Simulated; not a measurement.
# B2Na6S6, r2SCAN: a self-consistent calculation at fixed positions

Program: an electronic-structure code (development build), plane waves with its own PAW datasets. The cell is a slab in vacuum. It was generated, and needn't be a real material.

## Input

Lengths are in Å, energies in eV and positions fractional. Keys for the starting density, mixing and convergence are left out.

```yaml
crystal:
  lattice:
    - [10.919596, 0.0, 0.0]
    - [0.101624, 6.86285, 0.0]
    - [0.0, 0.0, 13.942784]
  atoms:
    - { symbol: B, position: [0.551948, 0.256609, 0.145973] }
    - { symbol: B, position: [0.919329, 0.421741, 0.25024] }
    - { symbol: Na, position: [0.274356, 0.074667, 0.196445] }
    - { symbol: Na, position: [0.655509, 0.635034, 0.23893] }
    - { symbol: Na, position: [0.18957, 0.597042, 0.234339] }
    - { symbol: Na, position: [0.833047, 0.013566, 0.135734] }
    - { symbol: S, position: [0.468261, 0.387577, 0.235508] }
    - { symbol: S, position: [0.009929, 0.241106, 0.163023] }
    - { symbol: Na, position: [0.933292, 0.596692, 0.048193] }
    - { symbol: Na, position: [0.438362, 0.588735, 0.05193] }
    - { symbol: S, position: [0.658707, 0.361016, 0.068096] }
    - { symbol: S, position: [0.559205, 0.991484, 0.151594] }
    - { symbol: S, position: [0.209583, 0.772363, 0.036672] }
    - { symbol: S, position: [0.896359, 0.730194, 0.2226] }
kpoints:
  mp_grid: { grid: [2, 3, 1], shift: [0.0, 0.5, 0.0] }
magnetization:
  spin_polarized: false
scf:
  occupations: { method: gaussian, width: 0.0308 }
  lower_state_search: "off"
hamiltonian:
  pseudopotentials: { kind: paw }
  xc: r2scan
basis:
  ecutwfc: 500
```

## Result

- Free energy: -14685.9396 eV per cell, -1048.9957 eV per atom (its zero depends on the PAW datasets)
- Energy extrapolated to zero smearing: -14685.9350 eV per cell
- Valence electrons: 96
- k-points at the start of the run: 4
- Spin: not polarised

Electrons near each atom are the smooth valence density's integral over a sphere (radii in Å: B 1.15, Na 1.40, S 1.32). The spheres may overlap, only waves up to 11 Å⁻¹ are summed, and the values aren't ionic charges.

| Atom | Electrons |
|---|---|
| B 1 | 3.44 |
| B 2 | 2.28 |
| Na 3 | 8.12 |
| Na 4 | 8.25 |
| Na 5 | 8.12 |
| Na 6 | 8.38 |
| S 7 | 5.52 |
| S 8 | 5.26 |
| Na 9 | 8.18 |
| Na 10 | 8.20 |
| S 11 | 5.52 |
| S 12 | 5.43 |
| S 13 | 5.08 |
| S 14 | 5.27 |

Long-wave Fourier components of the smooth valence density, as its integral over the cell times exp(-iG·r), in electrons:

| h k l | d, Å | Re | Im |
|---|---|---|---|
| 0 0 1 | 13.943 | 47.7 | -67.9 |
| 1 0 0 | 10.918 | -1.48 | 3.87 |
| 1 0 1 | 8.596 | 2.71 | 3.76 |
| 1 0 -1 | 8.596 | -3.88 | 1.55 |
| 0 0 2 | 6.971 | -19.6 | -47.2 |
| 0 1 0 | 6.863 | -14.2 | 9.85 |
| 0 1 1 | 6.157 | -2.26 | 12.6 |
| 0 1 -1 | 6.157 | -9.35 | -0.83 |
| 1 0 2 | 5.876 | 5.61 | 1.05 |
| 1 0 -2 | 5.876 | -4.98 | 0.33 |
| 1 1 0 | 5.849 | 4.34 | 4.61 |
| 1 -1 0 | 5.772 | 1.27 | -6.13 |
| 2 0 0 | 5.459 | 1.66 | 4.00 |
| 1 1 1 | 5.394 | 11.1 | 5.56 |

This state isn't known to be the ground state.
